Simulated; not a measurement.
# Sr4Rh2O8, a composed functional +U: a self-consistent calculation at fixed positions

Program: an electronic-structure code (development build), plane waves with its own PAW datasets. The cell is a known structure type with other elements put in, at an estimated volume. It was generated, and needn't be a real material.

## Input

Lengths are in Å, energies in eV and positions fractional. Keys for the starting density, mixing and convergence are left out.

```yaml
crystal:
  lattice:
    - [0.0, 7.840476, 0.0]
    - [3.920238, 0.0, 0.0]
    - [1.960119, 1.960119, -6.431783]
  atoms:
    - { symbol: Sr, position: [0.1769, 0.3538, 0.2924] }
    - { symbol: Sr, position: [0.6769, 0.3538, 0.2924] }
    - { symbol: Sr, position: [0.3231, 0.6462, 0.7076] }
    - { symbol: Sr, position: [0.8231, 0.6462, 0.7076] }
    - { symbol: Rh, position: [0.0, 0.0, 0.0], spin: 1.0 }
    - { symbol: Rh, position: [0.5, 0.0, 0.0], spin: 1.0 }
    - { symbol: O, position: [0.25, 0.0, 0.0] }
    - { symbol: O, position: [0.75, 0.0, 0.0] }
    - { symbol: O, position: [0.0, 0.5, 0.0] }
    - { symbol: O, position: [0.5, 0.5, 0.0] }
    - { symbol: O, position: [0.0815, 0.163, 0.674] }
    - { symbol: O, position: [0.5815, 0.163, 0.674] }
    - { symbol: O, position: [0.4185, 0.837, 0.326] }
    - { symbol: O, position: [0.9185, 0.837, 0.326] }
kpoints:
  mp_grid: { grid: [3, 5, 3], shift: [0.5, 0.5, 0.0] }
magnetization:
  spin_polarized: true
scf:
  occupations: { method: gaussian, width: 0.0608 }
hamiltonian:
  pseudopotentials: { kind: paw }
  xc: { exchange: { b88: 0.48, slater: 0.52 }, correlation: lda }
  hubbard:
    projectors: all-electron-ortho-atomic
    sites: [{ species: Rh, l: d, u_eff: 2.29 }]
basis:
  ecutwfc: 420
```

## Result

- Free energy: -31346.9899 eV per cell, -2239.0707 eV per atom (its zero depends on the PAW datasets)
- Energy extrapolated to zero smearing: -31346.9871 eV per cell
- Valence electrons: 122
- k-points at the start of the run: 23 (the crystal's symmetry wasn't imposed)
- Spin: collinear
- Total spin moment of the cell: about 2.0 μB

Electrons near each atom are the smooth valence density's integral over a sphere (radii in Å: Sr 1.40, Rh 1.40, O 0.95). The spheres may overlap, only waves up to 11 Å⁻¹ are summed, and the values aren't ionic charges. The spin moments are the program's own, from other spheres that don't overlap.

| Atom | Electrons | Spin moment, μB |
|---|---|---|
| Sr 1 | 8.07 | 0.00 |
| Sr 2 | 8.07 | 0.00 |
| Sr 3 | 8.07 | 0.00 |
| Sr 4 | 8.07 | 0.00 |
| Rh 5 | 16.82 | 0.45 |
| Rh 6 | 16.82 | 0.45 |
| O 7 | 5.71 | 0.21 |
| O 8 | 5.71 | 0.21 |
| O 9 | 5.72 | 0.15 |
| O 10 | 5.72 | 0.15 |
| O 11 | 5.60 | 0.00 |
| O 12 | 5.60 | 0.00 |
| O 13 | 5.60 | 0.00 |
| O 14 | 5.60 | 0.00 |

Long-wave Fourier components of the smooth valence density, as its integral over the cell times exp(-iG·r), in electrons:

| h k l | d, Å | Re | Im |
|---|---|---|---|
| 0 0 1 | 6.432 | 33.7 | 0.00 |
| 0 1 0 | 3.750 | 20.8 | 0.00 |
| 0 1 1 | 3.750 | 20.8 | 0.00 |
| 2 0 0 | 3.750 | 20.9 | 0.00 |
| 2 0 1 | 3.750 | 20.9 | 0.00 |
| 0 0 2 | 3.216 | 12.3 | 0.00 |
| 0 1 2 | 2.893 | 19.1 | 0.00 |
| 0 1 -1 | 2.893 | 19.1 | 0.00 |
| 2 0 2 | 2.893 | 19.1 | 0.00 |
| 2 0 -1 | 2.893 | 19.1 | 0.00 |
| 2 1 1 | 2.772 | 36.7 | 0.00 |
| 2 -1 0 | 2.772 | 36.7 | 0.00 |
| 2 1 0 | 2.546 | -9.10 | 0.00 |
| 2 1 2 | 2.546 | -9.10 | 0.00 |

This state isn't known to be the ground state.
